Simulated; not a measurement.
# GaHGeCa, PBE: a self-consistent calculation at fixed positions

Program: an electronic-structure code (development build), plane waves with its own PAW datasets. The cell matches entry 4124018 of the Crystallography Open Database, at 1.047 times its volume per atom.

## Input

Lengths are in Å, energies in eV and positions fractional. Keys for the starting density, mixing and convergence are left out.

```yaml
crystal:
  lattice:
    - [2.107284, 3.649919, 0.0]
    - [-2.107284, 3.649919, 0.0]
    - [0.0, 0.0, 4.873118]
  atoms:
    - { symbol: Ga, position: [0.6667, 0.6666, 0.5652] }
    - { symbol: H, position: [0.6667, 0.6666, 0.9293] }
    - { symbol: Ge, position: [0.3333, 0.3334, 0.4243] }
    - { symbol: Ca, position: [0.0, 0.0, 0.0] }
kpoints:
  mp_grid: { grid: [5, 5, 4], shift: [0.0, 0.0, 0.0] }
magnetization:
  spin_polarized: false
scf:
  occupations: { method: gaussian, width: 0.2947 }
  lower_state_search: "off"
hamiltonian:
  pseudopotentials: { kind: paw }
  xc: pbe
basis:
  ecutwfc: 420
```

## Result

- Free energy: -9912.3920 eV per cell, -2478.0980 eV per atom (its zero depends on the PAW datasets)
- Energy extrapolated to zero smearing: -9912.3883 eV per cell
- Valence electrons: 38
- k-points at the start of the run: 33
- Spin: not polarised

Electrons near each atom are the smooth valence density's integral over a sphere (radii in Å: Ga 1.40, H 0.66, Ge 1.40, Ca 1.40). The spheres may overlap, only waves up to 11 Å⁻¹ are summed, and the values aren't ionic charges.

| Atom | Electrons |
|---|---|
| Ga 1 | 12.21 |
| H 2 | 0.67 |
| Ge 3 | 13.05 |
| Ca 4 | 8.40 |

Long-wave Fourier components of the smooth valence density, as its integral over the cell times exp(-iG·r), in electrons:

| h k l | d, Å | Re | Im |
|---|---|---|---|
| 0 0 1 | 4.873 | -12.4 | -0.70 |
| 0 1 0 | 3.650 | -4.39 | 0.00 |
| 1 1 0 | 3.650 | -4.38 | 0.00 |
| 1 0 0 | 3.650 | -4.38 | 0.00 |
| 0 1 1 | 2.921 | 6.32 | 1.04 |
| 0 1 -1 | 2.921 | 20.6 | 0.50 |
| 1 0 1 | 2.921 | 6.31 | 1.04 |
| 1 0 -1 | 2.921 | 20.6 | 0.50 |
| 1 1 1 | 2.921 | 20.6 | -0.50 |
| 1 1 -1 | 2.921 | 6.31 | -1.04 |
| 0 0 2 | 2.437 | 15.4 | 1.46 |
| 1 2 0 | 2.107 | 19.1 | 0.00 |
| 1 -1 0 | 2.107 | 19.1 | 0.00 |
| 2 1 0 | 2.107 | 19.1 | 0.00 |

This state isn't known to be the ground state.
